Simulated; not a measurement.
# Sr2B4Ir4, PBE: a self-consistent calculation at fixed positions

Program: an electronic-structure code (development build), plane waves with its own PAW datasets. The cell is strained, with displaced atoms. It was generated, and needn't be a real material.

## Input

Lengths are in Å, energies in eV and positions fractional. Keys for the starting density, mixing and convergence are left out.

```yaml
crystal:
  lattice:
    - [-0.026715, 4.498287, 2.970388]
    - [-0.076612, -4.551218, 3.052978]
    - [5.24158, 0.054913, -3.1036]
  atoms:
    - { symbol: Sr, position: [0.006104, 0.011046, 0.006957] }
    - { symbol: Sr, position: [0.740046, 0.24137, 0.495894] }
    - { symbol: B, position: [0.336693, 0.680547, 0.003256] }
    - { symbol: B, position: [0.685856, 0.341344, 0.020469] }
    - { symbol: B, position: [0.408739, 0.569196, 0.500952] }
    - { symbol: B, position: [0.062974, 0.920908, 0.505657] }
    - { symbol: Ir, position: [0.369811, 0.359382, 0.723671] }
    - { symbol: Ir, position: [0.625672, 0.618932, 0.256633] }
    - { symbol: Ir, position: [0.375165, 0.873813, 0.747788] }
    - { symbol: Ir, position: [0.120733, 0.619647, 0.245367] }
kpoints:
  mp_grid: { grid: [4, 4, 4], shift: [0.0, 0.0, 0.5] }
magnetization:
  spin_polarized: false
scf:
  occupations: { method: fermi_dirac }
  lower_state_search: "off"
hamiltonian:
  pseudopotentials: { kind: paw }
  xc: pbe
basis:
  ecutwfc: 420
```

## Result

- Free energy: -55458.1118 eV per cell, -5545.8112 eV per atom (its zero depends on the PAW datasets)
- Energy extrapolated to zero smearing: -55458.0892 eV per cell
- Valence electrons: 100
- k-points at the start of the run: 32
- Spin: not polarised

Electrons near each atom are the smooth valence density's integral over a sphere (radii in Å: Sr 1.40, B 1.15, Ir 1.40). The spheres may overlap, only waves up to 11 Å⁻¹ are summed, and the values aren't ionic charges.

| Atom | Electrons |
|---|---|
| Sr 1 | 8.22 |
| Sr 2 | 8.24 |
| B 3 | 3.19 |
| B 4 | 3.52 |
| B 5 | 3.54 |
| B 6 | 3.52 |
| Ir 7 | 16.57 |
| Ir 8 | 16.70 |
| Ir 9 | 16.60 |
| Ir 10 | 16.70 |

Long-wave Fourier components of the smooth valence density, as its integral over the cell times exp(-iG·r), in electrons:

| h k l | d, Å | Re | Im |
|---|---|---|---|
| 0 0 1 | 5.187 | -2.73 | -0.93 |
| 0 1 -1 | 4.607 | -12.6 | -14.4 |
| 1 -1 0 | 4.524 | 0.05 | -0.92 |
| 1 0 -1 | 4.524 | -12.2 | 14.9 |
| 0 1 0 | 4.482 | -13.5 | 12.0 |
| 1 0 0 | 4.444 | -13.5 | -14.0 |
| 1 -1 1 | 3.428 | 4.42 | 0.16 |
| 1 -1 -1 | 3.392 | 4.13 | 0.34 |
| 1 1 -1 | 3.010 | -0.02 | -1.16 |
| 0 1 -2 | 2.902 | 18.8 | -17.8 |
| 1 0 -2 | 2.870 | 19.1 | 15.1 |
| 1 0 1 | 2.809 | 18.7 | -15.5 |
| 0 1 1 | 2.808 | 16.7 | 18.2 |
| 1 -2 1 | 2.644 | -5.40 | -5.31 |

This state isn't known to be the ground state.
